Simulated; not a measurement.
# Pr3InO, CAM-B3LYP: a self-consistent calculation at fixed positions

Program: an electronic-structure code (development build), plane waves with its own PAW datasets. The cell matches entry 2215687 of the Crystallography Open Database, at 0.977 times its volume per atom.

## Input

Lengths are in Å, energies in eV and positions fractional. Keys for the starting density, mixing and convergence are left out.

```yaml
crystal:
  lattice:
    - [4.944265, 0.0, 0.0]
    - [0.0, 4.944265, 0.0]
    - [0.0, 0.0, 4.944265]
  atoms:
    - { symbol: Pr, position: [0.0, 0.5, 0.5] }
    - { symbol: Pr, position: [0.5, 0.0, 0.5] }
    - { symbol: Pr, position: [0.5, 0.5, 0.0] }
    - { symbol: In, position: [0.0, 0.0, 0.0] }
    - { symbol: O, position: [0.5, 0.5, 0.5] }
kpoints:
  mp_grid: { grid: [2, 2, 2], shift: [0, 0, 0] }
magnetization:
  spin_polarized: false
scf:
  occupations: { method: cold, width: 0.0339 }
hamiltonian:
  pseudopotentials: { kind: paw }
  xc: cam_b3lyp
basis:
  ecutwfc: 420
```

## Result

The hybrid ran on the mesh above. Its free energy and density were then corrected to a 4×4×4 mesh, by adding the change that a BLYP run showed between the two meshes.

- Free energy: -27062.0716 eV per cell, -5412.4143 eV per atom (its zero depends on the PAW datasets)
- Valence electrons: 58
- k-points at the start of the run: 4
- Spin: not polarised

Electrons near each atom are the smooth valence density's integral over a sphere (radii in Å: Pr 1.40, In 1.40, O 0.95). The spheres may overlap, only waves up to 11 Å⁻¹ are summed, and the values aren't ionic charges.

| Atom | Electrons |
|---|---|
| Pr 1 | 10.43 |
| Pr 2 | 10.43 |
| Pr 3 | 10.43 |
| In 4 | 11.57 |
| O 5 | 5.76 |

Long-wave Fourier components of the smooth valence density, as its integral over the cell times exp(-iG·r), in electrons:

| h k l | d, Å | Re | Im |
|---|---|---|---|
| 0 0 1 | 4.944 | -4.02 | 0.00 |
| 0 1 0 | 4.944 | -4.02 | 0.00 |
| 1 0 0 | 4.944 | -4.02 | 0.00 |
| 0 1 1 | 3.496 | 6.76 | 0.00 |
| 0 1 -1 | 3.496 | 6.76 | 0.00 |
| 1 0 1 | 3.496 | 6.76 | 0.00 |
| 1 0 -1 | 3.496 | 6.76 | 0.00 |
| 1 1 0 | 3.496 | 6.76 | 0.00 |
| 1 -1 0 | 3.496 | 6.76 | 0.00 |
| 1 1 1 | 2.855 | 18.2 | 0.00 |
| 1 1 -1 | 2.855 | 18.2 | 0.00 |
| 1 -1 1 | 2.855 | 18.2 | 0.00 |
| 1 -1 -1 | 2.855 | 18.2 | 0.00 |
| 0 0 2 | 2.472 | 22.0 | 0.00 |

A later search on this cell and these settings reached a state 143 meV per atom lower, so the state above isn't the ground state.
